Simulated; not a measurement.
# Ba2B2Cd2, PBE: a self-consistent calculation at fixed positions

Program: an electronic-structure code (development build), plane waves with its own PAW datasets. The cell is a known structure type with other elements put in, at an estimated volume. It was generated, and needn't be a real material.

## Input

Lengths are in Å, energies in eV and positions fractional. Keys for the starting density, mixing and convergence are left out.

```yaml
crystal:
  lattice:
    - [4.481109, 0.0, 0.0]
    - [-2.240554, 3.880758, 0.0]
    - [0.0, 0.0, 8.962218]
  atoms:
    - { symbol: Ba, position: [0.0, 0.0, 0.0] }
    - { symbol: Ba, position: [0.0, 0.0, 0.5] }
    - { symbol: B, position: [0.3333, 0.6667, 0.75] }
    - { symbol: B, position: [0.6666, 0.3333, 0.25] }
    - { symbol: Cd, position: [0.3333, 0.6667, 0.25] }
    - { symbol: Cd, position: [0.6666, 0.3333, 0.75] }
kpoints:
  mp_grid: { grid: [5, 5, 2], shift: [0.0, 0.0, 0.5] }
magnetization:
  spin_polarized: false
scf:
  occupations: { method: fermi_dirac }
  lower_state_search: "off"
hamiltonian:
  pseudopotentials: { kind: paw }
  xc: pbe
basis:
  ecutwfc: 420
```

## Result

- Free energy: -28717.0343 eV per cell, -4786.1724 eV per atom (its zero depends on the PAW datasets)
- Energy extrapolated to zero smearing: -28716.9157 eV per cell
- Valence electrons: 66
- k-points at the start of the run: 9
- Spin: not polarised

Electrons near each atom are the smooth valence density's integral over a sphere (radii in Å: Ba 1.40, B 1.15, Cd 1.40). The spheres may overlap, only waves up to 11 Å⁻¹ are summed, and the values aren't ionic charges.

| Atom | Electrons |
|---|---|
| Ba 1 | 7.38 |
| Ba 2 | 7.38 |
| B 3 | 2.26 |
| B 4 | 2.26 |
| Cd 5 | 18.80 |
| Cd 6 | 18.80 |

Long-wave Fourier components of the smooth valence density, as its integral over the cell times exp(-iG·r), in electrons:

| h k l | d, Å | Re | Im |
|---|---|---|---|
| 0 0 2 | 4.481 | -25.7 | 0.00 |
| 0 1 0 | 3.881 | -7.41 | 0.00 |
| 1 0 0 | 3.881 | -7.42 | -0.01 |
| 1 -1 0 | 3.881 | -7.42 | -0.01 |
| 0 1 1 | 3.561 | 22.7 | 0.00 |
| 0 1 -1 | 3.561 | -22.7 | 0.00 |
| 1 0 1 | 3.561 | -22.7 | -0.01 |
| 1 0 -1 | 3.561 | 22.7 | 0.01 |
| 1 -1 1 | 3.561 | 22.7 | 0.01 |
| 1 -1 -1 | 3.561 | -22.7 | -0.01 |
| 0 1 2 | 2.934 | 21.1 | 0.00 |
| 0 1 -2 | 2.934 | 21.1 | 0.00 |
| 1 0 2 | 2.934 | 21.1 | 0.00 |
| 1 0 -2 | 2.934 | 21.1 | 0.00 |

This state isn't known to be the ground state.
